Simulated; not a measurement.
# Nb, PBE: a self-consistent calculation at fixed positions

Program: an electronic-structure code (development build), plane waves with its own PAW datasets. The cell is a known structure type with other elements put in, at an estimated volume. It was generated, and needn't be a real material.

## Input

Lengths are in Å, energies in eV and positions fractional. Keys for the starting density, mixing and convergence are left out.

```yaml
crystal:
  lattice:
    - [-1.729765, 1.729765, 1.427001]
    - [1.729765, -1.729765, 1.427001]
    - [1.729765, 1.729765, -1.427001]
  atoms:
    - { symbol: Nb, position: [0.0, 0.0, 0.0] }
kpoints:
  mp_grid: { grid: [8, 8, 7], shift: [0.5, 0.5, 0.0] }
magnetization:
  spin_polarized: false
scf:
  occupations: { method: gaussian, width: 0.0261 }
  lower_state_search: "off"
hamiltonian:
  pseudopotentials: { kind: paw }
  xc: pbe
basis:
  ecutwfc: 420
```

## Result

- Free energy: -4552.1007 eV per cell, -4552.1007 eV per atom (its zero depends on the PAW datasets)
- Energy extrapolated to zero smearing: -4552.1005 eV per cell
- Valence electrons: 13
- k-points at the start of the run: 128
- Spin: not polarised

Electrons near each atom are the smooth valence density's integral over a sphere (radii in Å: Nb 1.40). The spheres may overlap, only waves up to 11 Å⁻¹ are summed, and the values aren't ionic charges.

| Atom | Electrons |
|---|---|
| Nb 1 | 11.65 |

Long-wave Fourier components of the smooth valence density, as its integral over the cell times exp(-iG·r), in electrons:

| h k l | d, Å | Re | Im |
|---|---|---|---|
| 0 0 1 | 2.446 | 5.21 | 0.00 |
| 1 -1 0 | 2.446 | 5.23 | 0.00 |
| 0 1 0 | 2.201 | 4.38 | 0.00 |
| 0 1 -1 | 2.201 | 4.40 | 0.00 |
| 1 0 0 | 2.201 | 4.38 | 0.00 |
| 1 0 -1 | 2.201 | 4.40 | 0.00 |
| 1 -1 1 | 1.730 | 2.70 | 0.00 |
| 1 -1 -1 | 1.730 | 2.70 | 0.00 |
| 1 1 -1 | 1.427 | 1.51 | 0.00 |
| 0 1 1 | 1.360 | 1.26 | 0.00 |
| 0 1 -2 | 1.360 | 1.26 | 0.00 |
| 1 0 1 | 1.360 | 1.26 | 0.00 |
| 1 0 -2 | 1.360 | 1.26 | 0.00 |
| 1 -2 0 | 1.360 | 1.26 | 0.00 |

This state isn't known to be the ground state.
